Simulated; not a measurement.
# K2NaC6Mo, a composed functional: a self-consistent calculation at fixed positions

Program: an electronic-structure code (development build), plane waves with its own PAW datasets. The cell is a slab in vacuum. It was generated, and needn't be a real material.

## Input

Lengths are in Å, energies in eV and positions fractional. Keys for the starting density, mixing and convergence are left out.

```yaml
crystal:
  lattice:
    - [5.678736, 0.0, 0.0]
    - [2.835604, -4.91809, 0.0]
    - [0.0, 0.0, 13.568567]
  atoms:
    - { symbol: K, position: [0.472816, 0.455068, 0.21235] }
    - { symbol: K, position: [0.798896, 0.794366, 0.04207] }
    - { symbol: Na, position: [0.793343, 0.780761, 0.298207] }
    - { symbol: C, position: [0.972657, 0.43153, 0.212499] }
    - { symbol: C, position: [0.291661, 0.284861, 0.045786] }
    - { symbol: C, position: [0.291036, 0.802628, 0.04684] }
    - { symbol: C, position: [0.968645, 0.968154, 0.207365] }
    - { symbol: C, position: [0.435469, 0.967075, 0.20352] }
    - { symbol: C, position: [0.80155, 0.28662, 0.043699] }
    - { symbol: Mo, position: [0.124492, 0.12262, 0.123527] }
kpoints:
  mp_grid: { grid: [4, 4, 1], shift: [0.0, 0.0, 0.0] }
magnetization:
  spin_polarized: false
scf:
  occupations: { method: fermi_dirac }
  lower_state_search: "off"
hamiltonian:
  pseudopotentials: { kind: paw }
  xc: { exchange: r2scan, correlation: pbe }
basis:
  ecutwfc: 500
```

## Result

- Free energy: -11023.8533 eV per cell, -1102.3853 eV per atom (its zero depends on the PAW datasets)
- Energy extrapolated to zero smearing: -11023.7317 eV per cell
- Valence electrons: 65
- k-points at the start of the run: 10
- Spin: not polarised

Electrons near each atom are the smooth valence density's integral over a sphere (radii in Å: K 1.40, Na 1.40, C 1.06, Mo 1.40). The spheres may overlap, only waves up to 11 Å⁻¹ are summed, and the values aren't ionic charges.

| Atom | Electrons |
|---|---|
| K 1 | 7.97 |
| K 2 | 7.96 |
| Na 3 | 8.78 |
| C 4 | 3.50 |
| C 5 | 3.36 |
| C 6 | 3.42 |
| C 7 | 3.53 |
| C 8 | 3.56 |
| C 9 | 3.38 |
| Mo 10 | 14.41 |

Long-wave Fourier components of the smooth valence density, as its integral over the cell times exp(-iG·r), in electrons:

| h k l | d, Å | Re | Im |
|---|---|---|---|
| 0 0 1 | 13.569 | 32.0 | -43.2 |
| 0 0 2 | 6.784 | -7.24 | -26.5 |
| 1 0 0 | 4.920 | 7.91 | 1.91 |
| 0 1 0 | 4.918 | 7.61 | 1.40 |
| 1 1 0 | 4.916 | -6.01 | -5.07 |
| 1 0 1 | 4.625 | 6.64 | -9.04 |
| 1 0 -1 | 4.625 | 3.71 | -0.10 |
| 0 1 1 | 4.624 | 6.90 | -8.71 |
| 0 1 -1 | 4.624 | 4.79 | -0.58 |
| 1 1 1 | 4.622 | -3.09 | -3.10 |
| 1 1 -1 | 4.622 | 3.20 | -10.3 |
| 0 0 3 | 4.523 | -1.43 | -2.67 |
| 1 0 2 | 3.983 | -7.73 | -7.12 |
| 1 0 -2 | 3.983 | 12.2 | 2.50 |

This state isn't known to be the ground state.
